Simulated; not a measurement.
# B3Rh9La3, r2SCAN: a self-consistent calculation at fixed positions

Program: an electronic-structure code (development build), plane waves with its own PAW datasets. The cell is a slab in vacuum. It was generated, and needn't be a real material.

## Input

Lengths are in Å, energies in eV and positions fractional. Keys for the starting density, mixing and convergence are left out.

```yaml
crystal:
  lattice:
    - [5.952542, 0.0, 0.0]
    - [2.911167, -5.109079, 0.0]
    - [0.0, 0.0, 22.9896979]
  atoms:
    - { symbol: B, position: [0.252993, 0.260543, 0.42265323] }
    - { symbol: B, position: [0.909496, 0.928809, 0.5270246] }
    - { symbol: B, position: [0.580747, 0.591, 0.63026917] }
    - { symbol: Rh, position: [0.413695, 0.419499, 0.37079408] }
    - { symbol: Rh, position: [0.076738, 0.089737, 0.47230865] }
    - { symbol: Rh, position: [0.746282, 0.761068, 0.57773202] }
    - { symbol: Rh, position: [0.919419, 0.418334, 0.37034851] }
    - { symbol: Rh, position: [0.583001, 0.087685, 0.47502712] }
    - { symbol: Rh, position: [0.245846, 0.764999, 0.57924085] }
    - { symbol: Rh, position: [0.419347, 0.919025, 0.36973083] }
    - { symbol: Rh, position: [0.080562, 0.585413, 0.47539065] }
    - { symbol: Rh, position: [0.745225, 0.256862, 0.57974272] }
    - { symbol: La, position: [0.921784, 0.916476, 0.37003002] }
    - { symbol: La, position: [0.579583, 0.588576, 0.47498851] }
    - { symbol: La, position: [0.247165, 0.258447, 0.57858375] }
kpoints:
  mp_grid: { grid: [4, 4, 1], shift: [0.0, 0.0, 0.0] }
magnetization:
  spin_polarized: false
scf:
  occupations: { method: fermi_dirac, width: 0.1419 }
  lower_state_search: "off"
hamiltonian:
  pseudopotentials: { kind: paw }
  xc: r2scan
efield:
  axis: 3
  dipole_correction: true
basis:
  ecutwfc: 500
```

## Result

- Free energy: -77004.6831 eV per cell, -5133.6455 eV per atom (its zero depends on the PAW datasets)
- Energy extrapolated to zero smearing: -77004.3001 eV per cell
- Valence electrons: 195
- k-points at the start of the run: 10
- Spin: not polarised

Electrons near each atom are the smooth valence density's integral over a sphere (radii in Å: B 1.15, Rh 1.40, La 1.40). The spheres may overlap, only waves up to 11 Å⁻¹ are summed, and the values aren't ionic charges.

| Atom | Electrons |
|---|---|
| B 1 | 3.45 |
| B 2 | 3.44 |
| B 3 | 2.71 |
| Rh 4 | 16.34 |
| Rh 5 | 16.58 |
| Rh 6 | 16.50 |
| Rh 7 | 16.29 |
| Rh 8 | 16.61 |
| Rh 9 | 16.46 |
| Rh 10 | 16.27 |
| Rh 11 | 16.60 |
| Rh 12 | 16.50 |
| La 13 | 8.36 |
| La 14 | 8.45 |
| La 15 | 8.33 |

Long-wave Fourier components of the smooth valence density, as its integral over the cell times exp(-iG·r), in electrons:

| h k l | d, Å | Re | Im |
|---|---|---|---|
| 0 0 1 | 22.990 | -164 | -24.0 |
| 0 0 2 | 11.495 | 89.5 | 27.0 |
| 0 0 3 | 7.663 | -12.1 | -6.00 |
| 0 0 4 | 5.747 | -32.6 | -21.7 |
| 1 0 0 | 5.172 | 0.04 | 0.24 |
| 1 1 0 | 5.115 | -0.26 | 0.17 |
| 0 1 0 | 5.109 | 0.81 | -0.34 |
| 1 0 1 | 5.046 | -11.3 | 1.33 |
| 1 0 -1 | 5.046 | 6.46 | -2.54 |
| 1 1 1 | 4.993 | -2.28 | 6.38 |
| 1 1 -1 | 4.993 | 2.25 | -11.7 |
| 0 1 1 | 4.987 | -11.6 | 3.24 |
| 0 1 -1 | 4.987 | 5.51 | -2.90 |
| 1 0 2 | 4.716 | 22.1 | -0.86 |

This state isn't known to be the ground state.
